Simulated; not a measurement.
# SbNiPb, a composed functional: a self-consistent calculation at fixed positions

Program: an electronic-structure code (development build), plane waves with its own PAW datasets. The cell is a known structure type with other elements put in, then strained and with its atoms displaced. It was generated, and needn't be a real material.

## Input

Lengths are in Å, energies in eV and positions fractional. Keys for the starting density, mixing and convergence are left out.

```yaml
crystal:
  lattice:
    - [-0.08938, 3.164211, 3.17873]
    - [3.114741, -0.040925, 3.130275]
    - [3.151875, 3.15289, -0.078059]
  atoms:
    - { symbol: Sb, position: [0.010547, 0.064152, 0.942971] }
    - { symbol: Ni, position: [0.240725, 0.204134, 0.260175] }
    - { symbol: Pb, position: [0.531674, 0.502898, 0.455362] }
kpoints:
  mp_grid: { grid: [5, 5, 5], shift: [0.5, 0.5, 0.0] }
magnetization:
  spin_polarized: false
scf:
  occupations: { method: cold, width: 0.0719 }
  lower_state_search: "off"
hamiltonian:
  pseudopotentials: { kind: paw }
  xc:
    exchange: { pbe: { weight: 1.0, kappa: 0.891, mu: 0.1442 } }
    correlation: pbe
basis:
  ecutwfc: 420
```

## Result

- Free energy: -24004.2217 eV per cell, -8001.4072 eV per atom (its zero depends on the PAW datasets)
- Energy extrapolated to zero smearing: -24004.2210 eV per cell
- Valence electrons: 47
- k-points at the start of the run: 63
- Spin: not polarised

Electrons near each atom are the smooth valence density's integral over a sphere (radii in Å: Sb 1.40, Ni 1.38, Pb 1.40). The spheres may overlap, only waves up to 11 Å⁻¹ are summed, and the values aren't ionic charges.

| Atom | Electrons |
|---|---|
| Sb 1 | 13.18 |
| Ni 2 | 17.75 |
| Pb 3 | 12.14 |

Long-wave Fourier components of the smooth valence density, as its integral over the cell times exp(-iG·r), in electrons:

| h k l | d, Å | Re | Im |
|---|---|---|---|
| 1 0 0 | 3.733 | 2.34 | -13.8 |
| 0 0 1 | 3.715 | 0.02 | -13.7 |
| 0 1 0 | 3.658 | 4.73 | -18.0 |
| 1 1 1 | 3.596 | -2.87 | 12.5 |
| 1 1 0 | 3.192 | 2.86 | -10.7 |
| 1 0 1 | 3.179 | 2.77 | 3.40 |
| 0 1 1 | 3.176 | 3.24 | -1.49 |
| 1 0 -1 | 2.297 | 22.5 | -3.83 |
| 1 -1 0 | 2.266 | 22.7 | -1.34 |
| 0 1 -1 | 2.263 | 20.7 | -2.18 |
| 2 1 1 | 2.241 | 22.4 | 1.98 |
| 1 1 2 | 2.228 | 22.3 | 5.80 |
| 1 2 1 | 2.208 | 20.2 | 3.14 |
| 1 1 -1 | 1.947 | 4.41 | -11.5 |

This state isn't known to be the ground state.
